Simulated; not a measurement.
# Fe2Cl2O2, a composed functional: a self-consistent calculation at fixed positions

Program: an electronic-structure code (development build), plane waves with its own PAW datasets. The cell matches entry 1010645 of the Crystallography Open Database, at 0.988 times its volume per atom.

## Input

Lengths are in Å, energies in eV and positions fractional. Keys for the starting density, mixing and convergence are left out.

```yaml
crystal:
  lattice:
    - [3.73429936, 0.0, 0.0]
    - [0.0, 7.6179707, 0.0]
    - [0.0, 0.0, 3.28618344]
  atoms:
    - { symbol: Fe, position: [0.0, 0.097, 0.5], spin: 4.0 }
    - { symbol: Fe, position: [0.5, 0.903, 0.0], spin: 4.0 }
    - { symbol: Cl, position: [0.0, 0.305, 0.0] }
    - { symbol: Cl, position: [0.5, 0.695, 0.5] }
    - { symbol: O, position: [0.0, 0.917, 0.0] }
    - { symbol: O, position: [0.5, 0.083, 0.5] }
kpoints:
  mp_grid: { grid: [5, 3, 6], shift: [0, 0, 0] }
magnetization:
  spin_polarized: true
scf:
  occupations: { method: cold, width: 0.011 }
hamiltonian:
  pseudopotentials: { kind: paw }
  xc:
    exchange: pbe
    correlation: pbe
    exx: { coeff: 0.408, omega: 0.207 }
basis:
  ecutwfc: 420
```

## Result

- Free energy: -12256.3519 eV per cell, -2042.7253 eV per atom (its zero depends on the PAW datasets)
- Energy extrapolated to zero smearing: -12256.3519 eV per cell
- Valence electrons: 58
- k-points at the start of the run: 24
- Spin: collinear
- Total spin moment of the cell: about 10.0 μB

Electrons near each atom are the smooth valence density's integral over a sphere (radii in Å: Fe 1.40, Cl 1.28, O 0.95). The spheres may overlap, only waves up to 11 Å⁻¹ are summed, and the values aren't ionic charges. The spin moments are the program's own, from other spheres that don't overlap.

| Atom | Electrons | Spin moment, μB |
|---|---|---|
| Fe 1 | 15.97 | 3.99 |
| Fe 2 | 15.97 | 3.99 |
| Cl 3 | 6.36 | 0.19 |
| Cl 4 | 6.36 | 0.19 |
| O 5 | 5.86 | 0.38 |
| O 6 | 5.86 | 0.38 |

Long-wave Fourier components of the smooth valence density, as its integral over the cell times exp(-iG·r), in electrons:

| h k l | d, Å | Re | Im |
|---|---|---|---|
| 0 1 0 | 7.618 | 30.0 | 0.00 |
| 0 2 0 | 3.809 | 6.48 | 0.00 |
| 1 1 0 | 3.353 | 0.00 | -16.2 |
| 1 -1 0 | 3.353 | 0.00 | 16.2 |
| 0 1 1 | 3.017 | 0.00 | 10.5 |
| 0 1 -1 | 3.017 | 0.00 | 10.5 |
| 1 2 0 | 2.667 | 0.00 | -8.74 |
| 1 -2 0 | 2.667 | 0.00 | 8.74 |
| 0 3 0 | 2.539 | -0.59 | 0.00 |
| 0 2 1 | 2.488 | 0.00 | 28.6 |
| 0 2 -1 | 2.488 | 0.00 | 28.6 |
| 1 0 1 | 2.467 | -6.83 | 0.00 |
| 1 0 -1 | 2.467 | -6.83 | 0.00 |
| 1 1 1 | 2.347 | -10.6 | 0.00 |

This state isn't known to be the ground state.
